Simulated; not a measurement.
# Pb2Lu2, PBEsol: a self-consistent calculation at fixed positions

Program: an electronic-structure code (development build), plane waves with its own PAW datasets. The cell is a known structure type with other elements put in, at an estimated volume. It was generated, and needn't be a real material.

## Input

Lengths are in Å, energies in eV and positions fractional. Keys for the starting density, mixing and convergence are left out.

```yaml
crystal:
  lattice:
    - [0.0, 4.607948, 0.0]
    - [4.607948, 0.0, 0.0]
    - [2.303974, 2.303974, -5.292247]
  atoms:
    - { symbol: Pb, position: [0.5, 0.5, 0.0] }
    - { symbol: Pb, position: [0.25, 0.75, 0.5] }
    - { symbol: Lu, position: [0.0, 0.0, 0.0] }
    - { symbol: Lu, position: [0.75, 0.25, 0.5] }
kpoints:
  mp_grid: { grid: [4, 4, 4], shift: [0.0, 0.0, 0.0] }
magnetization:
  spin_polarized: false
scf:
  occupations: { method: gaussian, width: 0.2866 }
  lower_state_search: "off"
hamiltonian:
  pseudopotentials: { kind: paw }
  xc: pbesol
basis:
  ecutwfc: 420
```

## Result

- Free energy: -52734.4502 eV per cell, -13183.6126 eV per atom (its zero depends on the PAW datasets)
- Energy extrapolated to zero smearing: -52734.4030 eV per cell
- Valence electrons: 78
- k-points at the start of the run: 13
- Spin: not polarised

Electrons near each atom are the smooth valence density's integral over a sphere (radii in Å: Pb 1.40, Lu 1.40). The spheres may overlap, only waves up to 11 Å⁻¹ are summed, and the values aren't ionic charges.

| Atom | Electrons |
|---|---|
| Pb 1 | 12.12 |
| Pb 2 | 12.12 |
| Lu 3 | 22.77 |
| Lu 4 | 22.77 |

Long-wave Fourier components of the smooth valence density, as its integral over the cell times exp(-iG·r), in electrons:

| h k l | d, Å | Re | Im |
|---|---|---|---|
| 0 1 0 | 4.225 | 10.2 | -10.2 |
| 0 1 1 | 4.225 | 10.2 | 10.2 |
| 1 0 0 | 4.225 | 10.2 | 10.2 |
| 1 0 1 | 4.225 | 10.2 | -10.2 |
| 0 1 2 | 2.801 | 9.43 | -9.43 |
| 0 1 -1 | 2.801 | 9.43 | 9.43 |
| 1 0 2 | 2.801 | 9.43 | 9.43 |
| 1 0 -1 | 2.801 | 9.43 | -9.43 |
| 1 1 0 | 2.775 | 46.3 | 0.00 |
| 1 1 2 | 2.775 | 46.3 | 0.00 |
| 1 -1 1 | 2.775 | 46.3 | 0.00 |
| 1 -1 -1 | 2.775 | 46.3 | 0.00 |
| 0 0 2 | 2.646 | 44.7 | 0.00 |
| 0 2 1 | 2.304 | 39.2 | 0.00 |

This state isn't known to be the ground state.
